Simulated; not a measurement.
# Co2Sb2S2, PBE: a self-consistent calculation at fixed positions

Program: an electronic-structure code (development build), plane waves with its own PAW datasets. The cell matches entry 9004093 of the Crystallography Open Database, at 0.982 times its volume per atom.

## Input

Lengths are in Å, energies in eV and positions fractional. Keys for the starting density, mixing and convergence are left out.

```yaml
crystal:
  lattice:
    - [4.843474, 0.0, 0.0]
    - [0.0, 5.816543, 0.0]
    - [0.0, 0.0, 3.586139]
  atoms:
    - { symbol: Co, position: [0.2806, 0.0, 0.0] }
    - { symbol: Co, position: [0.7194, 0.5, 0.5] }
    - { symbol: Sb, position: [0.0412, 0.374, 0.0] }
    - { symbol: Sb, position: [0.9588, 0.874, 0.5] }
    - { symbol: S, position: [0.454, 0.6337, 0.0] }
    - { symbol: S, position: [0.546, 0.1337, 0.5] }
kpoints:
  mp_grid: { grid: [4, 3, 5], shift: [0.5, 0.5, 0.5] }
magnetization:
  spin_polarized: false
scf:
  occupations: { method: fermi_dirac }
  lower_state_search: "off"
hamiltonian:
  pseudopotentials: { kind: paw }
  xc: pbe
basis:
  ecutwfc: 420
```

## Result

- Free energy: -25027.4911 eV per cell, -4171.2485 eV per atom (its zero depends on the PAW datasets)
- Energy extrapolated to zero smearing: -25027.4718 eV per cell
- Valence electrons: 76
- k-points at the start of the run: 12
- Spin: not polarised

Electrons near each atom are the smooth valence density's integral over a sphere (radii in Å: Co 1.39, Sb 1.40, S 1.32). The spheres may overlap, only waves up to 11 Å⁻¹ are summed, and the values aren't ionic charges.

| Atom | Electrons |
|---|---|
| Co 1 | 17.16 |
| Co 2 | 17.16 |
| Sb 3 | 13.27 |
| Sb 4 | 13.27 |
| S 5 | 5.47 |
| S 6 | 5.47 |

Long-wave Fourier components of the smooth valence density, as its integral over the cell times exp(-iG·r), in electrons:

| h k l | d, Å | Re | Im |
|---|---|---|---|
| 1 0 0 | 4.843 | 8.89 | 0.00 |
| 1 1 0 | 3.722 | -2.30 | -22.3 |
| 1 -1 0 | 3.722 | 2.30 | -22.3 |
| 0 1 1 | 3.053 | 9.35 | -8.83 |
| 0 1 -1 | 3.053 | 9.35 | -8.83 |
| 0 2 0 | 2.908 | 24.2 | 12.3 |
| 1 0 1 | 2.882 | 0.00 | -30.1 |
| 1 0 -1 | 2.882 | 0.00 | -30.1 |
| 1 1 1 | 2.583 | -12.4 | -13.3 |
| 1 1 -1 | 2.583 | -12.4 | -13.3 |
| 1 -1 1 | 2.583 | -12.4 | 13.3 |
| 1 -1 -1 | 2.583 | -12.4 | 13.3 |
| 1 2 0 | 2.493 | -4.05 | 17.8 |
| 1 -2 0 | 2.493 | -4.05 | -17.8 |

This state isn't known to be the ground state.
